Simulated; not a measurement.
# Mn2, LDA: a self-consistent calculation at fixed positions

Program: an electronic-structure code (development build), plane waves with its own PAW datasets. The cell is a known structure type with other elements put in, at an estimated volume. It was generated, and needn't be a real material.

## Input

Lengths are in Å, energies in eV and positions fractional. Keys for the starting density, mixing and convergence are left out.

```yaml
crystal:
  lattice:
    - [3.86167792, 1.75124607, 1.96717816]
    - [1.92453599, 3.67930447, 1.92919486]
    - [1.89256762, 1.83637935, 3.93856259]
  atoms:
    - { symbol: Mn, position: [0.991988698, 0.001214391, 0.002613002], spin: 3.88, spin_axis: [0.61374, -0.49454, 0.61544] }
    - { symbol: Mn, position: [0.517573425, 0.472220259, 0.510251755], spin: 3.88, spin_axis: [-0.04455, -0.99747, 0.05533] }
kpoints:
  mp_grid: { grid: [7, 8, 7], shift: [0.0, 0.0, 0.5] }
magnetization:
  noncollinear: true
  spin_orbit: false
scf:
  occupations: { method: methfessel_paxton, width: 0.048 }
hamiltonian:
  pseudopotentials: { kind: paw }
  xc: lda
basis:
  ecutwfc: 420
```

## Result

The moments were held by a constraint that the input above leaves out: spin_locking {"lock_directions": true}.

- Free energy: -7680.7482 eV per cell, -3840.3741 eV per atom (its zero depends on the PAW datasets)
- Energy extrapolated to zero smearing: -7680.7484 eV per cell
- Valence electrons: 30
- k-points at the start of the run: 197
- Spin: spinor wavefunctions
- Total spin moment of the cell: about (1.3, -3.3, 1.5) μB

Electrons near each atom are the smooth valence density's integral over a sphere (radii in Å: Mn 1.40). The spheres may overlap, only waves up to 11 Å⁻¹ are summed, and the values aren't ionic charges. The spin moments are the program's own, under a smooth weight round each atom that overlaps its neighbours', so an atom can show some of a neighbour's spin and they needn't add up to the total.

| Atom | Electrons | Spin moment (x, y, z), μB |
|---|---|---|
| Mn 1 | 14.42 | 1.25, -1.03, 1.26 |
| Mn 2 | 14.42 | -0.08, -2.04, 0.13 |

Long-wave Fourier components of the smooth valence density, as its integral over the cell times exp(-iG·r), in electrons:

| h k l | d, Å | Re | Im |
|---|---|---|---|
| 1 1 1 | 4.379 | 0.00 | 0.33 |
| 0 0 1 | 2.373 | 0.02 | 0.42 |
| 1 0 0 | 2.363 | 0.04 | 1.40 |
| 0 1 0 | 2.287 | 0.13 | -1.53 |
| 0 1 1 | 2.251 | 16.6 | 0.71 |
| 1 0 1 | 2.246 | 16.5 | -1.16 |
| 1 1 0 | 2.212 | 16.4 | 0.88 |
| 2 2 2 | 2.189 | 16.2 | 0.42 |
| 1 1 2 | 1.980 | 14.7 | -0.40 |
| 2 1 1 | 1.942 | 14.4 | -0.24 |
| 1 2 1 | 1.862 | 13.7 | 1.32 |
| 2 1 2 | 1.797 | 0.09 | 1.55 |
| 1 2 2 | 1.768 | 0.04 | -0.69 |
| 2 2 1 | 1.726 | 0.00 | 0.03 |
